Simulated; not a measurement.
# Rh3S3, a composed functional: a self-consistent calculation at fixed positions

Program: an electronic-structure code (development build), plane waves with its own PAW datasets. The cell is a known structure type with other elements put in, then strained and with its atoms displaced. It was generated, and needn't be a real material.

## Input

Lengths are in Å, energies in eV and positions fractional. Keys for the starting density, mixing and convergence are left out.

```yaml
crystal:
  lattice:
    - [4.96497, 2.862282, 1.086152]
    - [-4.967131, 2.867257, 1.082896]
    - [0.003228, -5.729472, 1.084375]
  atoms:
    - { symbol: Rh, position: [0.002859, 0.258845, 0.995758] }
    - { symbol: Rh, position: [0.994449, 0.985789, 0.259068] }
    - { symbol: Rh, position: [0.272037, 0.004314, 0.008634] }
    - { symbol: S, position: [0.727656, 0.400278, 0.727316] }
    - { symbol: S, position: [0.714634, 0.717024, 0.377201] }
    - { symbol: S, position: [0.401677, 0.734017, 0.732946] }
kpoints:
  mp_grid: { grid: [6, 6, 6], shift: [0.0, 0.0, 0.0] }
magnetization:
  spin_polarized: false
scf:
  occupations: { method: fermi_dirac, width: 0.1222 }
  lower_state_search: "off"
hamiltonian:
  pseudopotentials: { kind: paw }
  xc: { exchange: r2scan, correlation: pbesol }
basis:
  ecutwfc: 500
```

## Result

- Free energy: -21998.0550 eV per cell, -3666.3425 eV per atom (its zero depends on the PAW datasets)
- Energy extrapolated to zero smearing: -21997.9789 eV per cell
- Valence electrons: 69
- k-points at the start of the run: 112
- Spin: not polarised

Electrons near each atom are the smooth valence density's integral over a sphere (radii in Å: Rh 1.40, S 1.32). The spheres may overlap, only waves up to 11 Å⁻¹ are summed, and the values aren't ionic charges.

| Atom | Electrons |
|---|---|
| Rh 1 | 16.56 |
| Rh 2 | 16.63 |
| Rh 3 | 16.59 |
| S 4 | 5.73 |
| S 5 | 5.70 |
| S 6 | 5.66 |

Long-wave Fourier components of the smooth valence density, as its integral over the cell times exp(-iG·r), in electrons:

| h k l | d, Å | Re | Im |
|---|---|---|---|
| 1 -1 0 | 4.966 | 12.2 | -0.68 |
| 0 1 -1 | 4.965 | 10.9 | 0.42 |
| 1 0 -1 | 4.961 | 11.6 | -0.57 |
| 1 0 0 | 3.043 | 17.1 | -6.85 |
| 0 0 1 | 3.043 | 18.6 | -7.70 |
| 0 1 0 | 3.043 | 18.1 | -6.43 |
| 1 -2 1 | 2.868 | -17.5 | -15.5 |
| 2 -1 -1 | 2.865 | -13.9 | 16.4 |
| 1 1 -2 | 2.865 | -15.1 | -16.6 |
| 1 -1 1 | 2.595 | -4.26 | -12.4 |
| 1 1 -1 | 2.594 | -4.95 | -12.3 |
| 1 -1 -1 | 2.593 | -1.78 | 12.6 |
| 2 -2 0 | 2.483 | -8.81 | 0.32 |
| 0 2 -2 | 2.482 | -8.37 | -0.50 |

This state isn't known to be the ground state.
